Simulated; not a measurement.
# Si2Cu2Pr2, PBE: a self-consistent calculation at fixed positions

Program: an electronic-structure code (development build), plane waves with its own PAW datasets. The cell is strained, with displaced atoms. It was generated, and needn't be a real material.

## Input

Lengths are in Å, energies in eV and positions fractional. Keys for the starting density, mixing and convergence are left out.

```yaml
crystal:
  lattice:
    - [4.10606, 0.005124, -0.00987]
    - [-2.048592, 3.549587, 0.009448]
    - [-0.018487, 0.009761, 7.682717]
  atoms:
    - { symbol: Si, position: [0.340338, 0.650389, 0.751479] }
    - { symbol: Si, position: [0.687822, 0.345376, 0.227266] }
    - { symbol: Cu, position: [0.307031, 0.662789, 0.245016] }
    - { symbol: Cu, position: [0.628422, 0.296827, 0.759095] }
    - { symbol: Pr, position: [0.99204, 0.975324, 0.003772] }
    - { symbol: Pr, position: [0.024309, 0.001103, 0.505829] }
kpoints:
  mp_grid: { grid: [5, 5, 3], shift: [0.5, 0.5, 0.0] }
magnetization:
  spin_polarized: false
scf:
  occupations: { method: fermi_dirac }
  lower_state_search: "off"
hamiltonian:
  pseudopotentials: { kind: paw }
  xc: pbe
basis:
  ecutwfc: 420
```

## Result

- Free energy: -28393.2377 eV per cell, -4732.2063 eV per atom (its zero depends on the PAW datasets)
- Energy extrapolated to zero smearing: -28392.8102 eV per cell
- Valence electrons: 72
- k-points at the start of the run: 38
- Spin: not polarised

Electrons near each atom are the smooth valence density's integral over a sphere (radii in Å: Si 1.40, Cu 1.40, Pr 1.40). The spheres may overlap, only waves up to 11 Å⁻¹ are summed, and the values aren't ionic charges.

| Atom | Electrons |
|---|---|
| Si 1 | 3.59 |
| Si 2 | 3.61 |
| Cu 3 | 18.85 |
| Cu 4 | 18.86 |
| Pr 5 | 10.50 |
| Pr 6 | 10.45 |

Long-wave Fourier components of the smooth valence density, as the integral over the cell of the density times exp(-iG·r), in electrons:

| h k l | d, Å | Re | Im |
|---|---|---|---|
| 0 0 1 | 7.683 | 2.14 | 0.16 |
| 0 0 2 | 3.841 | -20.6 | -0.64 |
| 1 0 0 | 3.559 | -4.04 | -3.94 |
| 0 1 0 | 3.552 | -0.85 | -0.60 |
| 1 -1 0 | 3.551 | -5.09 | -2.90 |
| 1 0 -1 | 3.233 | 21.7 | 6.92 |
| 1 -1 -1 | 3.230 | -23.3 | -2.54 |
| 0 1 1 | 3.227 | 24.3 | 3.94 |
| 1 0 1 | 3.226 | -23.2 | -3.67 |
| 0 1 -1 | 3.221 | -25.7 | -3.12 |
| 1 -1 1 | 3.217 | 21.7 | 1.93 |
| 1 -1 -2 | 2.615 | 22.6 | 0.57 |
| 1 0 -2 | 2.614 | 25.2 | 3.72 |
| 0 1 2 | 2.611 | 22.5 | 1.57 |

This state isn't known to be the ground state. Spin polarisation was switched off, and a magnetic state may lie much lower.
